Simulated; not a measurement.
# Si2Ru3La, HSE06: a self-consistent calculation at fixed positions

Program: an electronic-structure code (development build), plane waves with its own PAW datasets. The cell is a known structure type with other elements put in, at an estimated volume. It was generated, and needn't be a real material.

## Input

Lengths are in Å, energies in eV and positions fractional. Keys for the starting density, mixing and convergence are left out.

```yaml
crystal:
  lattice:
    - [2.97582746, 5.15428247, 0.0]
    - [-2.97582746, 5.15428247, 0.0]
    - [0.0, 0.0, 3.1919132]
  atoms:
    - { symbol: Si, position: [0.3333, 0.3334, 0.0] }
    - { symbol: Si, position: [0.6666, 0.6667, 0.0] }
    - { symbol: Ru, position: [0.5, 0.5, 0.5], spin: 2.0 }
    - { symbol: Ru, position: [0.5, 0.0, 0.5], spin: 2.0 }
    - { symbol: Ru, position: [0.0, 0.5, 0.5], spin: 2.0 }
    - { symbol: La, position: [0.0, 0.0, 0.0] }
kpoints:
  mp_grid: { grid: [2, 2, 3], shift: [0, 0, 0] }
magnetization:
  spin_polarized: true
scf:
  occupations: { method: fermi_dirac }
hamiltonian:
  pseudopotentials: { kind: paw }
  xc: hse06
basis:
  ecutwfc: 420
```

## Result

The hybrid ran on the mesh above. Its free energy and density were then corrected to a 4×4×6 mesh, by adding the change that a PBE run showed between the two meshes.

- Free energy: -25173.2396 eV per cell, -4195.5399 eV per atom (its zero depends on the PAW datasets)
- Valence electrons: 67
- k-points at the start of the run: 6
- Spin: collinear, with every site's spin moment under 0.01 μB

Electrons near each atom are the smooth valence density's integral over a sphere (radii in Å: Si 1.40, Ru 1.40, La 1.40). The spheres may overlap, only waves up to 11 Å⁻¹ are summed, and the values aren't ionic charges.

| Atom | Electrons |
|---|---|
| Si 1 | 4.34 |
| Si 2 | 4.34 |
| Ru 3 | 15.53 |
| Ru 4 | 15.53 |
| Ru 5 | 15.53 |
| La 6 | 8.18 |

Long-wave Fourier components of the smooth valence density, as its integral over the cell times exp(-iG·r), in electrons:

| h k l | d, Å | Re | Im |
|---|---|---|---|
| 0 1 0 | 5.154 | -8.53 | 0.00 |
| 1 0 0 | 5.154 | -8.53 | 0.00 |
| 1 1 0 | 5.154 | -8.53 | 0.00 |
| 0 0 1 | 3.192 | -23.8 | 0.00 |
| 1 -1 0 | 2.976 | -3.86 | 0.00 |
| 1 2 0 | 2.976 | -3.86 | 0.00 |
| 2 1 0 | 2.976 | -3.86 | 0.00 |
| 0 1 1 | 2.714 | 11.3 | 0.00 |
| 0 1 -1 | 2.714 | 11.3 | 0.00 |
| 1 0 1 | 2.714 | 11.3 | 0.00 |
| 1 0 -1 | 2.714 | 11.3 | 0.00 |
| 1 1 1 | 2.714 | 11.3 | 0.00 |
| 1 1 -1 | 2.714 | 11.3 | 0.00 |
| 0 2 0 | 2.577 | 26.9 | 0.00 |

This state isn't known to be the ground state.
